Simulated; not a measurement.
# N4S4Dy2C4, r2SCAN: a self-consistent calculation at fixed positions

Program: an electronic-structure code (development build), plane waves with its own PAW datasets. The cell is a known structure type with other elements put in, at an estimated volume. It was generated, and needn't be a real material.

## Input

Lengths are in Å, energies in eV and positions fractional. Keys for the starting density, mixing and convergence are left out.

```yaml
crystal:
  lattice:
    - [4.817787, 3.240701, 0.0]
    - [4.817787, -3.240701, 0.0]
    - [0.180412, 0.0, -8.011479]
  atoms:
    - { symbol: "N", position: [0.7204, 0.1626, 0.4471] }
    - { symbol: "N", position: [0.8374, 0.2796, 0.0529] }
    - { symbol: "N", position: [0.2796, 0.8374, 0.5529] }
    - { symbol: "N", position: [0.1626, 0.7204, 0.9471] }
    - { symbol: S, position: [0.2433, 0.3501, 0.3261] }
    - { symbol: S, position: [0.6499, 0.7567, 0.1739] }
    - { symbol: S, position: [0.7567, 0.6499, 0.6739] }
    - { symbol: S, position: [0.3501, 0.2433, 0.8261] }
    - { symbol: Dy, position: [0.098, 0.902, 0.25] }
    - { symbol: Dy, position: [0.902, 0.098, 0.75] }
    - { symbol: C, position: [0.5198, 0.2412, 0.3972] }
    - { symbol: C, position: [0.7588, 0.4802, 0.1028] }
    - { symbol: C, position: [0.4802, 0.7588, 0.6028] }
    - { symbol: C, position: [0.2412, 0.5198, 0.8972] }
kpoints:
  mp_grid: { grid: [4, 4, 3], shift: [0.5, 0.5, 0.5] }
magnetization:
  spin_polarized: false
scf:
  occupations: { method: fermi_dirac }
  lower_state_search: standard
hamiltonian:
  pseudopotentials: { kind: paw }
  xc: r2scan
basis:
  ecutwfc: 500
```

## Result

- Free energy: -27402.5379 eV per cell, -1957.3241 eV per atom (its zero depends on the PAW datasets)
- Energy extrapolated to zero smearing: -27402.1581 eV per cell
- Valence electrons: 100
- k-points at the start of the run: 16
- Spin: not polarised

Electrons near each atom are the smooth valence density's integral over a sphere (radii in Å: N 1.02, S 1.32, Dy 1.40, C 1.06). The spheres may overlap, only waves up to 11 Å⁻¹ are summed, and the values aren't ionic charges.

| Atom | Electrons |
|---|---|
| N 1 | 5.41 |
| N 2 | 5.41 |
| N 3 | 5.41 |
| N 4 | 5.41 |
| S 5 | 5.77 |
| S 6 | 5.77 |
| S 7 | 5.77 |
| S 8 | 5.77 |
| Dy 9 | 17.77 |
| Dy 10 | 17.77 |
| C 11 | 4.97 |
| C 12 | 4.97 |
| C 13 | 4.97 |
| C 14 | 4.97 |

Long-wave Fourier components of the smooth valence density, as its integral over the cell times exp(-iG·r), in electrons:

| h k l | d, Å | Re | Im |
|---|---|---|---|
| 0 1 0 | 5.378 | 19.2 | 0.00 |
| 1 0 0 | 5.378 | 19.2 | 0.00 |
| 1 1 0 | 4.817 | 31.6 | 0.00 |
| 0 1 1 | 4.491 | 2.25 | 0.00 |
| 1 0 1 | 4.491 | -2.25 | 0.00 |
| 0 1 -1 | 4.439 | -18.6 | 0.00 |
| 1 0 -1 | 4.439 | 18.6 | 0.00 |
| 0 0 2 | 4.006 | -22.5 | 0.00 |
| 1 -1 0 | 3.241 | 3.15 | 0.00 |
| 0 1 2 | 3.232 | -7.13 | 0.00 |
| 1 0 2 | 3.232 | -7.13 | 0.00 |
| 0 1 -2 | 3.193 | -30.9 | 0.00 |
| 1 0 -2 | 3.193 | -30.9 | 0.00 |
| 1 1 2 | 3.115 | -32.0 | 0.00 |

This state isn't known to be the ground state.
